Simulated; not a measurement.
# RhV2In8, PBE: a self-consistent calculation at fixed positions

Program: an electronic-structure code (development build), plane waves with its own PAW datasets. The cell is a known structure type with other elements put in, then strained and with its atoms displaced. It was generated, and needn't be a real material.

## Input

Lengths are in Å, energies in eV and positions fractional. Keys for the starting density, mixing and convergence are left out.

```yaml
crystal:
  lattice:
    - [4.330953, -0.022182, -0.018184]
    - [-0.022182, 4.292779, 0.019318]
    - [-0.047718, 0.050695, 11.308465]
  atoms:
    - { symbol: Rh, position: [0.009798, 0.009878, 0.994067] }
    - { symbol: V, position: [0.994913, 0.981625, 0.307911] }
    - { symbol: V, position: [0.995943, 0.019927, 0.695314] }
    - { symbol: In, position: [0.482955, 0.996148, 0.49948] }
    - { symbol: In, position: [0.998033, 0.490154, 0.499175] }
    - { symbol: In, position: [0.50698, 0.999707, 0.11502] }
    - { symbol: In, position: [0.990117, 0.507612, 0.118195] }
    - { symbol: In, position: [0.500204, 0.991705, 0.882685] }
    - { symbol: In, position: [0.998372, 0.508631, 0.882479] }
    - { symbol: In, position: [0.487205, 0.491176, 0.304609] }
    - { symbol: In, position: [0.501733, 0.50335, 0.690037] }
kpoints:
  mp_grid: { grid: [4, 4, 2], shift: [0.0, 0.0, 0.0] }
magnetization:
  spin_polarized: false
scf:
  occupations: { method: gaussian, width: 0.0716 }
  lower_state_search: "off"
hamiltonian:
  pseudopotentials: { kind: paw }
  xc: pbe
basis:
  ecutwfc: 420
```

## Result

- Free energy: -57006.5321 eV per cell, -5182.4120 eV per atom (its zero depends on the PAW datasets)
- Energy extrapolated to zero smearing: -57006.5190 eV per cell
- Valence electrons: 147
- k-points at the start of the run: 20
- Spin: not polarised

Electrons near each atom are the smooth valence density's integral over a sphere (radii in Å: Rh 1.40, V 1.40, In 1.40). The spheres may overlap, only waves up to 11 Å⁻¹ are summed, and the values aren't ionic charges.

| Atom | Electrons |
|---|---|
| Rh 1 | 16.96 |
| V 2 | 11.87 |
| V 3 | 11.87 |
| In 4 | 11.57 |
| In 5 | 11.57 |
| In 6 | 11.79 |
| In 7 | 11.79 |
| In 8 | 11.84 |
| In 9 | 11.85 |
| In 10 | 11.59 |
| In 11 | 11.59 |

Long-wave Fourier components of the smooth valence density, as its integral over the cell times exp(-iG·r), in electrons:

| h k l | d, Å | Re | Im |
|---|---|---|---|
| 0 0 1 | 11.308 | 11.0 | 0.55 |
| 0 0 2 | 5.654 | 7.44 | 1.12 |
| 1 0 0 | 4.331 | 14.7 | -0.70 |
| 0 1 0 | 4.293 | 14.5 | -0.13 |
| 1 0 -1 | 4.056 | 12.8 | 0.40 |
| 1 0 1 | 4.033 | 12.5 | 1.41 |
| 0 1 1 | 4.025 | 14.2 | 1.52 |
| 0 1 -1 | 4.001 | 11.6 | -0.07 |
| 0 0 3 | 3.769 | 5.96 | 1.31 |
| 1 0 -2 | 3.452 | 9.18 | -3.03 |
| 0 1 2 | 3.434 | 9.78 | 1.01 |
| 1 0 2 | 3.424 | 11.7 | 0.26 |
| 0 1 -2 | 3.404 | 12.6 | -2.22 |
| 1 -1 0 | 3.064 | -3.00 | 0.00 |

This state isn't known to be the ground state.
